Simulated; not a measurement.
# Sn2P2O6H2, a composed functional: a self-consistent calculation at fixed positions

Program: an electronic-structure code (development build), plane waves with its own PAW datasets. The cell is strained, with displaced atoms. It was generated, and needn't be a real material.

## Input

Lengths are in Å, energies in eV and positions fractional. Keys for the starting density, mixing and convergence are left out.

```yaml
crystal:
  lattice:
    - [4.621218, -0.188679, 4.181977]
    - [3.537347, -6.214095, 0.248303]
    - [2.305541, 0.103901, -4.093437]
  atoms:
    - { symbol: Sn, position: [0.761188, 0.27172, 0.825787] }
    - { symbol: Sn, position: [0.029627, 0.726296, 0.58052] }
    - { symbol: P, position: [0.340395, 0.295445, 0.211396] }
    - { symbol: P, position: [0.656537, 0.724078, 0.031879] }
    - { symbol: O, position: [0.573677, 0.156855, 0.196523] }
    - { symbol: O, position: [0.792124, 0.835063, 0.839973] }
    - { symbol: O, position: [0.140624, 0.450146, 0.998572] }
    - { symbol: O, position: [0.599694, 0.567036, 0.911601] }
    - { symbol: O, position: [0.375607, 0.404989, 0.444907] }
    - { symbol: O, position: [0.79958, 0.600225, 0.348061] }
    - { symbol: H, position: [0.255573, 0.148667, 0.379009] }
    - { symbol: H, position: [0.420282, 0.854714, 0.97849] }
kpoints:
  mp_grid: { grid: [4, 3, 4], shift: [0.0, 0.5, 0.5] }
magnetization:
  spin_polarized: false
scf:
  occupations: { method: fermi_dirac, width: 0.0284 }
  lower_state_search: "off"
hamiltonian:
  pseudopotentials: { kind: paw }
  xc: { exchange: pbe, correlation: pbe }
basis:
  ecutwfc: 420
```

## Result

- Free energy: -16994.1239 eV per cell, -1416.1770 eV per atom (its zero depends on the PAW datasets)
- Energy extrapolated to zero smearing: -16994.1239 eV per cell
- Valence electrons: 76
- k-points at the start of the run: 24
- Spin: not polarised

Electrons near each atom are the smooth valence density's integral over a sphere (radii in Å: Sn 1.40, P 1.39, O 0.95, H 0.66). The spheres may overlap, only waves up to 11 Å⁻¹ are summed, and the values aren't ionic charges.

| Atom | Electrons |
|---|---|
| Sn 1 | 12.01 |
| Sn 2 | 12.12 |
| P 3 | 11.18 |
| P 4 | 9.15 |
| O 5 | 6.01 |
| O 6 | 5.78 |
| O 7 | 6.22 |
| O 8 | 5.99 |
| O 9 | 5.93 |
| O 10 | 6.01 |
| H 11 | 0.72 |
| H 12 | 0.86 |

Long-wave Fourier components of the smooth valence density, as its integral over the cell times exp(-iG·r), in electrons:

| h k l | d, Å | Re | Im |
|---|---|---|---|
| 0 1 0 | 6.161 | -17.6 | 0.91 |
| 1 1 0 | 5.564 | -4.02 | 17.9 |
| 1 0 0 | 5.337 | 0.62 | 15.8 |
| 0 0 1 | 4.339 | 5.55 | 6.48 |
| 0 1 1 | 4.249 | -6.00 | -7.58 |
| 1 0 -1 | 4.116 | 1.91 | 0.41 |
| 1 1 -1 | 3.530 | -2.00 | -22.8 |
| 1 2 0 | 3.488 | 1.36 | -8.80 |
| 1 -1 -1 | 3.325 | 0.26 | 18.1 |
| 1 1 1 | 3.323 | 1.03 | 1.33 |
| 1 -1 0 | 3.322 | 1.54 | -9.87 |
| 0 1 -1 | 3.108 | 5.18 | -7.34 |
| 0 2 0 | 3.080 | -13.5 | -0.94 |
| 2 1 0 | 3.036 | 5.28 | 11.5 |

This state isn't known to be the ground state.
